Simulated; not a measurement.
# NaYSe2, revPBE: a self-consistent calculation at fixed positions

Program: an electronic-structure code (development build), plane waves with its own PAW datasets. The cell is a known structure type with other elements put in, at an estimated volume, with no exact symmetry. It was generated, and needn't be a real material.

## Input

Lengths are in Å, energies in eV and positions fractional. Keys for the starting density, mixing and convergence are left out.

```yaml
crystal:
  lattice:
    - [4.09683772, -0.00326917, -0.00194591]
    - [-2.05125028, 3.55831152, 0.00229472]
    - [-2.05258154, 1.18971449, 6.79587818]
  atoms:
    - { symbol: Na, position: [0.99407, 0.962685, 0.020104] }
    - { symbol: "Y", position: [0.54697, 0.440141, 0.506654] }
    - { symbol: Se, position: [0.189507, 0.727436, 0.724991] }
    - { symbol: Se, position: [0.794603, 0.232403, 0.297119] }
kpoints:
  mp_grid: { grid: [5, 5, 3], shift: [0.0, 0.0, 0.5] }
magnetization:
  spin_polarized: false
scf:
  occupations: { method: fermi_dirac }
  lower_state_search: "off"
hamiltonian:
  pseudopotentials: { kind: paw }
  xc: revpbe
basis:
  ecutwfc: 420
```

## Result

- Free energy: -16294.7504 eV per cell, -4073.6876 eV per atom (its zero depends on the PAW datasets)
- Energy extrapolated to zero smearing: -16294.7504 eV per cell
- Valence electrons: 52
- k-points at the start of the run: 38
- Spin: not polarised

Electrons near each atom are the smooth valence density's integral over a sphere (radii in Å: Na 1.40, Y 1.40, Se 1.40). The spheres may overlap, only waves up to 11 Å⁻¹ are summed, and the values aren't ionic charges.

| Atom | Electrons |
|---|---|
| Na 1 | 8.22 |
| Y 2 | 9.04 |
| Se 3 | 15.23 |
| Se 4 | 15.24 |

Long-wave Fourier components of the smooth valence density, as the integral over the cell of the density times exp(-iG·r), in electrons:

| h k l | d, Å | Re | Im |
|---|---|---|---|
| 0 0 1 | 6.795 | -7.60 | -0.18 |
| 0 1 0 | 3.503 | 0.75 | -0.68 |
| 1 -1 -1 | 3.501 | -0.04 | 3.15 |
| 1 0 0 | 3.495 | 8.99 | 2.45 |
| 0 0 2 | 3.397 | -8.34 | 0.70 |
| 0 1 1 | 3.359 | -10.3 | 1.41 |
| 1 -1 0 | 3.353 | -10.9 | -3.38 |
| 1 0 -1 | 3.351 | -10.7 | -3.16 |
| 1 -1 -2 | 2.916 | 32.1 | -1.09 |
| 0 1 -1 | 2.916 | 31.4 | 8.47 |
| 1 0 1 | 2.911 | 29.5 | -2.59 |
| 0 1 2 | 2.681 | 11.1 | -1.57 |
| 1 0 -2 | 2.677 | 4.04 | 3.28 |
| 1 -1 1 | 2.677 | 12.9 | -0.46 |

This state isn't known to be the ground state.
